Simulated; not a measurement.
# BaCo2As2O8, PBE: a self-consistent calculation at fixed positions

Program: an electronic-structure code (development build), plane waves with its own PAW datasets. The cell is disordered. It was generated, and needn't be a real material.

## Input

Lengths are in Å, energies in eV and positions fractional. Keys for the starting density, mixing and convergence are left out.

```yaml
crystal:
  lattice:
    - [4.583386, 0.538639, 0.961231]
    - [-0.285142, 7.331175, -0.607495]
    - [-1.913811, -1.091216, 5.102715]
  atoms:
    - { symbol: Ba, position: [0.875384, 0.456067, 0.619003] }
    - { symbol: Co, position: [0.44082, 0.206267, 0.793786] }
    - { symbol: Co, position: [0.90642, 0.886369, 0.074026] }
    - { symbol: As, position: [0.242014, 0.686243, 0.361101] }
    - { symbol: As, position: [0.425504, 0.69443, 0.956712] }
    - { symbol: O, position: [0.432786, 0.945521, 0.31063] }
    - { symbol: O, position: [0.56297, 0.455164, 0.127379] }
    - { symbol: O, position: [0.317289, 0.363544, 0.300983] }
    - { symbol: O, position: [0.117962, 0.083767, 0.439925] }
    - { symbol: O, position: [0.933481, 0.884859, 0.663241] }
    - { symbol: O, position: [0.534268, 0.144617, 0.186173] }
    - { symbol: O, position: [0.531172, 0.893324, 0.645834] }
    - { symbol: O, position: [0.28606, 0.978212, 0.932328] }
kpoints:
  mp_grid: { grid: [4, 3, 4], shift: [0.5, 0.0, 0.0] }
magnetization:
  spin_polarized: false
scf:
  occupations: { method: fermi_dirac }
  lower_state_search: "off"
hamiltonian:
  pseudopotentials: { kind: paw }
  xc: pbe
basis:
  ecutwfc: 420
```

## Result

- Free energy: -30425.8734 eV per cell, -2340.4518 eV per atom (its zero depends on the PAW datasets)
- Energy extrapolated to zero smearing: -30425.6009 eV per cell
- Valence electrons: 122
- k-points at the start of the run: 24
- Spin: not polarised

Electrons near each atom are the smooth valence density's integral over a sphere (radii in Å: Ba 1.40, Co 1.39, As 1.40, O 0.95). The spheres may overlap, only waves up to 11 Å⁻¹ are summed, and the values aren't ionic charges.

| Atom | Electrons |
|---|---|
| Ba 1 | 7.36 |
| Co 2 | 16.04 |
| Co 3 | 16.10 |
| As 4 | 13.79 |
| As 5 | 13.96 |
| O 6 | 5.34 |
| O 7 | 5.42 |
| O 8 | 5.35 |
| O 9 | 5.34 |
| O 10 | 5.30 |
| O 11 | 5.29 |
| O 12 | 5.35 |
| O 13 | 5.38 |

Long-wave Fourier components of the smooth valence density, as its integral over the cell times exp(-iG·r), in electrons:

| h k l | d, Å | Re | Im |
|---|---|---|---|
| 0 1 0 | 7.112 | 17.6 | 15.1 |
| 0 0 1 | 5.300 | 12.8 | -3.94 |
| 0 1 -1 | 4.880 | -3.48 | 3.46 |
| 1 0 0 | 4.645 | -21.9 | -20.0 |
| 1 1 0 | 3.918 | 7.47 | 15.0 |
| 1 -1 0 | 3.860 | 3.55 | -11.3 |
| 0 1 1 | 3.814 | 16.1 | 10.8 |
| 1 0 -1 | 3.809 | -5.66 | 12.9 |
| 1 1 -1 | 3.668 | 1.53 | 22.6 |
| 0 2 0 | 3.556 | -7.47 | 5.74 |
| 0 2 -1 | 3.372 | -7.38 | 11.5 |
| 1 0 1 | 3.245 | -16.8 | -0.31 |
| 1 -1 1 | 3.126 | 23.2 | -3.58 |
| 1 -1 -1 | 3.115 | 5.53 | -3.87 |

This state isn't known to be the ground state.
